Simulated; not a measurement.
# Ge2O6Li4, LDA: a self-consistent calculation at fixed positions

Program: an electronic-structure code (development build), plane waves with its own PAW datasets. The cell is a slab in vacuum. It was generated, and needn't be a real material.

## Input

Lengths are in Å, energies in eV and positions fractional. Keys for the starting density, mixing and convergence are left out.

```yaml
crystal:
  lattice:
    - [4.940082, 0.0, 0.0]
    - [-0.017047, -5.665183, 0.0]
    - [0.0, 0.0, 22.13370314]
  atoms:
    - { symbol: Ge, position: [0.524119, 0.745577, 0.4945034] }
    - { symbol: Ge, position: [0.985487, 0.928522, 0.42119672] }
    - { symbol: O, position: [0.12343, 0.770172, 0.48874503] }
    - { symbol: O, position: [0.611743, 0.909364, 0.42849288] }
    - { symbol: Li, position: [0.973838, 0.945746, 0.58014587] }
    - { symbol: Li, position: [0.479044, 0.256859, 0.5657792] }
    - { symbol: Li, position: [0.987793, 0.400409, 0.49962301] }
    - { symbol: Li, position: [0.475543, 0.263708, 0.42154475] }
    - { symbol: O, position: [0.590784, 0.920413, 0.5655613] }
    - { symbol: O, position: [0.087973, 0.261221, 0.58050644] }
    - { symbol: O, position: [0.582672, 0.456563, 0.49893172] }
    - { symbol: O, position: [0.10992, 0.209462, 0.41949356] }
kpoints:
  mp_grid: { grid: [4, 3, 1], shift: [0.5, 0.0, 0.0] }
magnetization:
  spin_polarized: false
scf:
  occupations: { method: fermi_dirac }
hamiltonian:
  pseudopotentials: { kind: paw }
  xc: lda
basis:
  ecutwfc: 420
```

## Result

- Free energy: -12570.8376 eV per cell, -1047.5698 eV per atom (its zero depends on the PAW datasets)
- Energy extrapolated to zero smearing: -12570.6880 eV per cell
- Valence electrons: 76
- k-points at the start of the run: 6
- Spin: not polarised

Electrons near each atom are the smooth valence density's integral over a sphere (radii in Å: Ge 1.40, O 0.95, Li 1.40). The spheres may overlap, only waves up to 11 Å⁻¹ are summed, and the values aren't ionic charges.

| Atom | Electrons |
|---|---|
| Ge 1 | 14.48 |
| Ge 2 | 14.00 |
| O 3 | 5.61 |
| O 4 | 5.71 |
| Li 5 | 3.20 |
| Li 6 | 3.28 |
| Li 7 | 3.08 |
| Li 8 | 3.19 |
| O 9 | 5.56 |
| O 10 | 5.42 |
| O 11 | 5.76 |
| O 12 | 5.68 |

Long-wave Fourier components of the smooth valence density, as its integral over the cell times exp(-iG·r), in electrons:

| h k l | d, Å | Re | Im |
|---|---|---|---|
| 0 0 1 | 22.134 | -70.2 | -6.42 |
| 0 0 2 | 11.067 | 54.3 | 11.1 |
| 0 0 3 | 7.378 | -33.0 | -12.9 |
| 0 1 0 | 5.665 | 16.6 | 10.4 |
| 0 0 4 | 5.533 | 11.8 | 11.8 |
| 0 1 1 | 5.488 | -10.8 | -15.9 |
| 0 1 -1 | 5.488 | -17.0 | -6.00 |
| 0 1 2 | 5.043 | 1.11 | 20.8 |
| 0 1 -2 | 5.043 | 12.2 | 3.87 |
| 1 0 0 | 4.940 | -0.50 | 1.61 |
| 1 0 1 | 4.821 | 2.15 | -5.75 |
| 1 0 -1 | 4.821 | 1.97 | 2.27 |
| 1 0 2 | 4.511 | -6.27 | 9.01 |
| 1 0 -2 | 4.511 | -6.06 | -4.96 |

This state isn't known to be the ground state.
